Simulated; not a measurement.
# F6Rb2KCr, PBE +U: a self-consistent calculation at fixed positions

Program: an electronic-structure code (development build), plane waves with its own PAW datasets. The cell matches entry 1532268 of the Crystallography Open Database, at 1.043 times its volume per atom.

## Input

Lengths are in Å, energies in eV and positions fractional. Keys for the starting density, mixing and convergence are left out.

```yaml
crystal:
  lattice:
    - [0.0, 4.470836, 4.470836]
    - [4.470836, 0.0, 4.470836]
    - [4.470836, 4.470836, 0.0]
  atoms:
    - { symbol: F, position: [0.78, 0.22, 0.22] }
    - { symbol: F, position: [0.22, 0.78, 0.22] }
    - { symbol: F, position: [0.22, 0.78, 0.78] }
    - { symbol: F, position: [0.78, 0.22, 0.78] }
    - { symbol: F, position: [0.22, 0.22, 0.78] }
    - { symbol: F, position: [0.78, 0.78, 0.22] }
    - { symbol: Rb, position: [0.25, 0.25, 0.25] }
    - { symbol: Rb, position: [0.75, 0.75, 0.75] }
    - { symbol: K, position: [0.5, 0.5, 0.5] }
    - { symbol: Cr, position: [0.0, 0.0, 0.0] }
kpoints:
  mp_grid: { grid: [4, 4, 4], shift: [0.0, 0.0, 0.0] }
magnetization:
  spin_polarized: true
scf:
  occupations: { method: fermi_dirac, width: 0.02 }
hamiltonian:
  pseudopotentials: { kind: paw }
  xc: pbe
  hubbard:
    projectors: all-electron-ortho-atomic
    sites:
      - { species: Cr, l: d, u_eff: 6.72 }
      - { species: F, l: p, u_eff: 0.0 }
    v: [{ species: [Cr, F], l: [d, p], v: 0.87, r_cut: 2.361 }]
basis:
  ecutwfc: 420
```

## Result

- Free energy: -16309.3153 eV per cell, -1630.9315 eV per atom (its zero depends on the PAW datasets)
- Energy extrapolated to zero smearing: -16309.3153 eV per cell
- Valence electrons: 83
- k-points at the start of the run: 8
- Spin: collinear
- Total spin moment of the cell: about 3.0 μB

Electrons near each atom are the smooth valence density's integral over a sphere (radii in Å: F 0.96, Rb 1.40, K 1.40, Cr 1.40). The spheres may overlap, only waves up to 11 Å⁻¹ are summed, and the values aren't ionic charges. The spin moments are the program's own, from other spheres that don't overlap.

| Atom | Electrons | Spin moment, μB |
|---|---|---|
| F 1 | 6.71 | -0.01 |
| F 2 | 6.71 | -0.01 |
| F 3 | 6.71 | -0.01 |
| F 4 | 6.71 | -0.01 |
| F 5 | 6.71 | -0.01 |
| F 6 | 6.71 | -0.01 |
| Rb 7 | 7.44 | 0.00 |
| Rb 8 | 7.44 | 0.00 |
| K 9 | 7.94 | 0.00 |
| Cr 10 | 13.75 | 2.48 |

Long-wave Fourier components of the smooth valence density, as its integral over the cell times exp(-iG·r), in electrons:

| h k l | d, Å | Re | Im |
|---|---|---|---|
| 0 0 1 | 5.162 | 11.9 | 0.00 |
| 0 1 0 | 5.162 | 11.9 | 0.00 |
| 1 0 0 | 5.162 | 11.9 | 0.00 |
| 1 1 1 | 5.162 | 11.9 | 0.00 |
| 0 1 1 | 4.471 | 19.3 | 0.00 |
| 1 0 1 | 4.471 | 19.3 | 0.00 |
| 1 1 0 | 4.471 | 19.3 | 0.00 |
| 0 1 -1 | 3.161 | 13.9 | 0.00 |
| 1 0 -1 | 3.161 | 13.9 | 0.00 |
| 1 1 2 | 3.161 | 13.9 | 0.00 |
| 1 -1 0 | 3.161 | 13.9 | 0.00 |
| 1 2 1 | 3.161 | 13.9 | 0.00 |
| 2 1 1 | 3.161 | 13.9 | 0.00 |
| 0 1 2 | 2.696 | 2.26 | 0.00 |

This state isn't known to be the ground state.
